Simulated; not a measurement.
# RbO8S2H, a composed functional: a self-consistent calculation at fixed positions

Program: an electronic-structure code (development build), plane waves with its own PAW datasets. The cell is a known structure type with other elements put in, at an estimated volume. It was generated, and needn't be a real material.

## Input

Lengths are in Å, energies in eV and positions fractional. Keys for the starting density, mixing and convergence are left out.

```yaml
crystal:
  lattice:
    - [4.179274, 0.0, 0.0]
    - [1.391618, 4.707057, 0.0]
    - [0.238773, 2.086223, 8.515661]
  atoms:
    - { symbol: Rb, position: [0.0, 0.5, 0.0] }
    - { symbol: O, position: [0.3162, 0.9632, 0.8587] }
    - { symbol: O, position: [0.6838, 0.0368, 0.1413] }
    - { symbol: O, position: [0.2174, 0.2384, 0.5861] }
    - { symbol: O, position: [0.7826, 0.7616, 0.4139] }
    - { symbol: O, position: [0.5269, 0.3747, 0.7554] }
    - { symbol: O, position: [0.4731, 0.6253, 0.2446] }
    - { symbol: S, position: [0.45, 0.1259, 0.7308] }
    - { symbol: S, position: [0.55, 0.8741, 0.2692] }
    - { symbol: O, position: [0.2464, 0.0916, 0.3104] }
    - { symbol: O, position: [0.7536, 0.9084, 0.6896] }
    - { symbol: H, position: [0.0, 0.0, 0.5] }
kpoints:
  mp_grid: { grid: [5, 4, 2], shift: [0.5, 0.5, 0.5] }
magnetization:
  spin_polarized: false
scf:
  occupations: { method: fermi_dirac }
  lower_state_search: "off"
hamiltonian:
  pseudopotentials: { kind: paw }
  xc: { exchange: { b88: 0.56, rpw86: 0.44 }, correlation: vwn5 }
basis:
  ecutwfc: 420
```

## Result

- Free energy: -9821.2605 eV per cell, -818.4384 eV per atom (its zero depends on the PAW datasets)
- Energy extrapolated to zero smearing: -9821.0879 eV per cell
- Valence electrons: 70
- k-points at the start of the run: 20
- Spin: not polarised

Electrons near each atom are the smooth valence density's integral over a sphere (radii in Å: Rb 1.40, O 0.95, S 1.32, H 0.66). The spheres may overlap, only waves up to 11 Å⁻¹ are summed, and the values aren't ionic charges.

| Atom | Electrons |
|---|---|
| Rb 1 | 7.46 |
| O 2 | 6.00 |
| O 3 | 6.00 |
| O 4 | 5.76 |
| O 5 | 5.76 |
| O 6 | 5.98 |
| O 7 | 5.98 |
| S 8 | 10.51 |
| S 9 | 10.51 |
| O 10 | 5.80 |
| O 11 | 5.80 |
| H 12 | 0.31 |

Long-wave Fourier components of the smooth valence density, as its integral over the cell times exp(-iG·r), in electrons:

| h k l | d, Å | Re | Im |
|---|---|---|---|
| 0 0 1 | 8.516 | -0.74 | 0.00 |
| 0 1 0 | 4.572 | 12.2 | 0.00 |
| 0 1 1 | 4.499 | 5.95 | 0.00 |
| 0 0 2 | 4.258 | -15.6 | 0.00 |
| 1 0 0 | 4.004 | -12.1 | 0.00 |
| 1 0 -1 | 3.684 | -2.34 | 0.00 |
| 0 1 -1 | 3.680 | -13.5 | 0.00 |
| 0 1 2 | 3.568 | -16.8 | 0.00 |
| 1 0 1 | 3.566 | 3.49 | 0.00 |
| 1 1 0 | 3.557 | -17.9 | 0.00 |
| 1 1 1 | 3.469 | -2.84 | 0.00 |
| 1 1 -1 | 3.122 | 10.5 | 0.00 |
| 1 0 -2 | 2.981 | 12.7 | 0.00 |
| 1 1 2 | 2.952 | 4.17 | 0.00 |

This state isn't known to be the ground state.
